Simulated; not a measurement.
# LaHfS3, a composed functional: a self-consistent calculation at fixed positions

Program: an electronic-structure code (development build), plane waves with its own PAW datasets. The cell is a known structure type with other elements put in, at an estimated volume. It was generated, and needn't be a real material.

## Input

Lengths are in Å, energies in eV and positions fractional. Keys for the starting density, mixing and convergence are left out.

```yaml
crystal:
  lattice:
    - [4.648467, 0.0, 0.0]
    - [0.0, 4.648467, 0.0]
    - [0.0, 0.0, 4.648467]
  atoms:
    - { symbol: La, position: [0.0, 0.0, 0.0] }
    - { symbol: Hf, position: [0.5, 0.5, 0.5] }
    - { symbol: S, position: [0.5, 0.5, 0.0] }
    - { symbol: S, position: [0.0, 0.5, 0.5] }
    - { symbol: S, position: [0.5, 0.0, 0.5] }
kpoints:
  mp_grid: { grid: [4, 4, 4], shift: [0.5, 0.5, 0.5] }
magnetization:
  spin_polarized: false
scf:
  occupations: { method: fermi_dirac }
  lower_state_search: "off"
hamiltonian:
  pseudopotentials: { kind: paw }
  xc: { exchange: r2scan, correlation: pbesol }
basis:
  ecutwfc: 500
```

## Result

- Free energy: -24754.6600 eV per cell, -4950.9320 eV per atom (its zero depends on the PAW datasets)
- Energy extrapolated to zero smearing: -24754.6290 eV per cell
- Valence electrons: 55
- k-points at the start of the run: 4
- Spin: not polarised

Electrons near each atom are the smooth valence density's integral over a sphere (radii in Å: La 1.40, Hf 1.40, S 1.32). The spheres may overlap, only waves up to 11 Å⁻¹ are summed, and the values aren't ionic charges.

| Atom | Electrons |
|---|---|
| La 1 | 8.03 |
| Hf 2 | 24.76 |
| S 3 | 5.74 |
| S 4 | 5.74 |
| S 5 | 5.74 |

Long-wave Fourier components of the smooth valence density, as its integral over the cell times exp(-iG·r), in electrons:

| h k l | d, Å | Re | Im |
|---|---|---|---|
| 0 0 1 | 4.649 | -19.2 | 0.00 |
| 0 1 0 | 4.649 | -19.2 | 0.00 |
| 1 0 0 | 4.649 | -19.2 | 0.00 |
| 0 1 1 | 3.287 | 19.8 | 0.00 |
| 0 1 -1 | 3.287 | 19.8 | 0.00 |
| 1 0 1 | 3.287 | 19.8 | 0.00 |
| 1 0 -1 | 3.287 | 19.8 | 0.00 |
| 1 1 0 | 3.287 | 19.8 | 0.00 |
| 1 -1 0 | 3.287 | 19.8 | 0.00 |
| 1 1 1 | 2.684 | -6.32 | 0.00 |
| 1 1 -1 | 2.684 | -6.32 | 0.00 |
| 1 -1 1 | 2.684 | -6.32 | 0.00 |
| 1 -1 -1 | 2.684 | -6.32 | 0.00 |
| 0 0 2 | 2.324 | 21.0 | 0.00 |

This state isn't known to be the ground state.
